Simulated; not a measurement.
# Sn2S2Ni3, r2SCAN +U: a self-consistent calculation at fixed positions

Program: an electronic-structure code (development build), plane waves with its own PAW datasets. The cell matches entry 1539799 of the Crystallography Open Database, at 1.020 times its volume per atom.

## Input

Lengths are in Å, energies in eV and positions fractional. Keys for the starting density, mixing and convergence are left out.

```yaml
crystal:
  lattice:
    - [2.75016428, 1.58780715, 4.42791549]
    - [-2.75016428, 1.58780715, 4.42791549]
    - [0.0, -3.1756143, 4.42791549]
  atoms:
    - { symbol: Sn, position: [0.5, 0.5, 0.5] }
    - { symbol: S, position: [0.2178, 0.2178, 0.2178] }
    - { symbol: S, position: [0.7822, 0.7822, 0.7822] }
    - { symbol: Ni, position: [0.5, 0.5, 0.0], spin: 2.0 }
    - { symbol: Ni, position: [0.0, 0.5, 0.5], spin: 2.0 }
    - { symbol: Ni, position: [0.5, 0.0, 0.5], spin: 2.0 }
    - { symbol: Sn, position: [0.0, 0.0, 0.0] }
kpoints:
  mp_grid: { grid: [4, 4, 4], shift: [0.5, 0.5, 0.5] }
magnetization:
  spin_polarized: true
scf:
  occupations: { method: fermi_dirac }
  lower_state_search: full
hamiltonian:
  pseudopotentials: { kind: paw }
  xc: r2scan
  hubbard:
    projectors: all-electron-ortho-atomic
    sites: [{ species: Ni, l: d, u_eff: 3.0 }]
basis:
  ecutwfc: 500
```

## Result

- Free energy: -31423.5517 eV per cell, -4489.0788 eV per atom (its zero depends on the PAW datasets)
- Energy extrapolated to zero smearing: -31423.5189 eV per cell
- Valence electrons: 94
- k-points at the start of the run: 32 (the crystal's symmetry wasn't imposed)
- Spin: collinear
- Total spin moment of the cell: about 0.4 μB

Electrons near each atom are the smooth valence density's integral over a sphere (radii in Å: Sn 1.40, S 1.32, Ni 1.38). The spheres may overlap, only waves up to 11 Å⁻¹ are summed, and the values aren't ionic charges. The spin moments are the program's own, from other spheres that don't overlap.

| Atom | Electrons | Spin moment, μB |
|---|---|---|
| Sn 1 | 12.16 | 0.01 |
| S 2 | 5.52 | 0.00 |
| S 3 | 5.52 | 0.00 |
| Ni 4 | 18.00 | 0.38 |
| Ni 5 | 18.00 | 0.38 |
| Ni 6 | 18.00 | -0.34 |
| Sn 7 | 12.17 | -0.01 |

Long-wave Fourier components of the smooth valence density, as its integral over the cell times exp(-iG·r), in electrons:

| h k l | d, Å | Re | Im |
|---|---|---|---|
| 0 1 0 | 4.484 | -14.1 | 0.00 |
| 1 0 0 | 4.484 | -14.1 | 0.00 |
| 0 0 1 | 4.484 | -14.1 | 0.00 |
| 1 1 1 | 4.428 | 42.5 | 0.00 |
| 0 1 1 | 3.871 | -2.30 | 0.00 |
| 1 0 1 | 3.871 | -2.28 | 0.00 |
| 1 1 0 | 3.871 | -2.30 | 0.00 |
| 1 -1 0 | 2.750 | 6.27 | 0.00 |
| 0 1 -1 | 2.750 | 6.27 | 0.00 |
| 1 0 -1 | 2.750 | 6.29 | 0.00 |
| 1 2 1 | 2.724 | 4.79 | 0.00 |
| 2 1 1 | 2.724 | 4.80 | 0.00 |
| 1 1 2 | 2.724 | 4.80 | 0.00 |
| 1 -1 1 | 2.344 | 36.1 | 0.00 |

This state isn't known to be the ground state.
